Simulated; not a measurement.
# Pd3YbB, PBE: a self-consistent calculation at fixed positions

Program: an electronic-structure code (development build), plane waves with its own PAW datasets. The cell is disordered. It was generated, and needn't be a real material.

## Input

Lengths are in Å, energies in eV and positions fractional. Keys for the starting density, mixing and convergence are left out.

```yaml
crystal:
  lattice:
    - [4.11498, 0.085849, 0.229757]
    - [0.094462, 3.85544, -0.355441]
    - [1.365122, 0.953027, 4.307751]
  atoms:
    - { symbol: Pd, position: [0.386402, 0.02321, 0.689485] }
    - { symbol: Pd, position: [0.97452, 0.935684, 0.453113] }
    - { symbol: Pd, position: [0.924531, 0.398308, 0.748118] }
    - { symbol: Yb, position: [0.294503, 0.475384, 0.097448] }
    - { symbol: B, position: [0.706941, 0.358148, 0.330502] }
kpoints:
  mp_grid: { grid: [5, 5, 4], shift: [0.5, 0.0, 0.5] }
magnetization:
  spin_polarized: false
scf:
  occupations: { method: fermi_dirac }
  lower_state_search: "off"
hamiltonian:
  pseudopotentials: { kind: paw }
  xc: pbe
basis:
  ecutwfc: 420
```

## Result

- Free energy: -34864.7019 eV per cell, -6972.9404 eV per atom (its zero depends on the PAW datasets)
- Energy extrapolated to zero smearing: -34864.6300 eV per cell
- Valence electrons: 81
- k-points at the start of the run: 50
- Spin: not polarised

Electrons near each atom are the smooth valence density's integral over a sphere (radii in Å: Pd 1.40, Yb 1.40, B 1.15). The spheres may overlap, only waves up to 11 Å⁻¹ are summed, and the values aren't ionic charges.

| Atom | Electrons |
|---|---|
| Pd 1 | 18.06 |
| Pd 2 | 18.25 |
| Pd 3 | 18.04 |
| Yb 4 | 22.75 |
| B 5 | 2.97 |

Long-wave Fourier components of the smooth valence density, as its integral over the cell times exp(-iG·r), in electrons:

| h k l | d, Å | Re | Im |
|---|---|---|---|
| 0 0 1 | 4.292 | -4.26 | 10.5 |
| 1 0 0 | 3.859 | 9.71 | -16.7 |
| 0 1 0 | 3.841 | -4.54 | -9.12 |
| 1 0 1 | 3.553 | -18.6 | -11.8 |
| 0 1 1 | 3.051 | -20.1 | 3.13 |
| 1 1 1 | 2.742 | 20.9 | -8.30 |
| 1 -1 0 | 2.729 | -1.29 | 4.18 |
| 1 1 0 | 2.716 | -1.79 | 5.24 |
| 0 1 -1 | 2.705 | -32.1 | -12.6 |
| 1 -1 1 | 2.493 | 10.1 | -5.32 |
| 1 0 -1 | 2.472 | -4.45 | -12.3 |
| 1 0 2 | 2.237 | -14.1 | 8.96 |
| 1 -1 -1 | 2.151 | -11.0 | 32.0 |
| 0 0 2 | 2.146 | -3.34 | -12.8 |

This state isn't known to be the ground state.
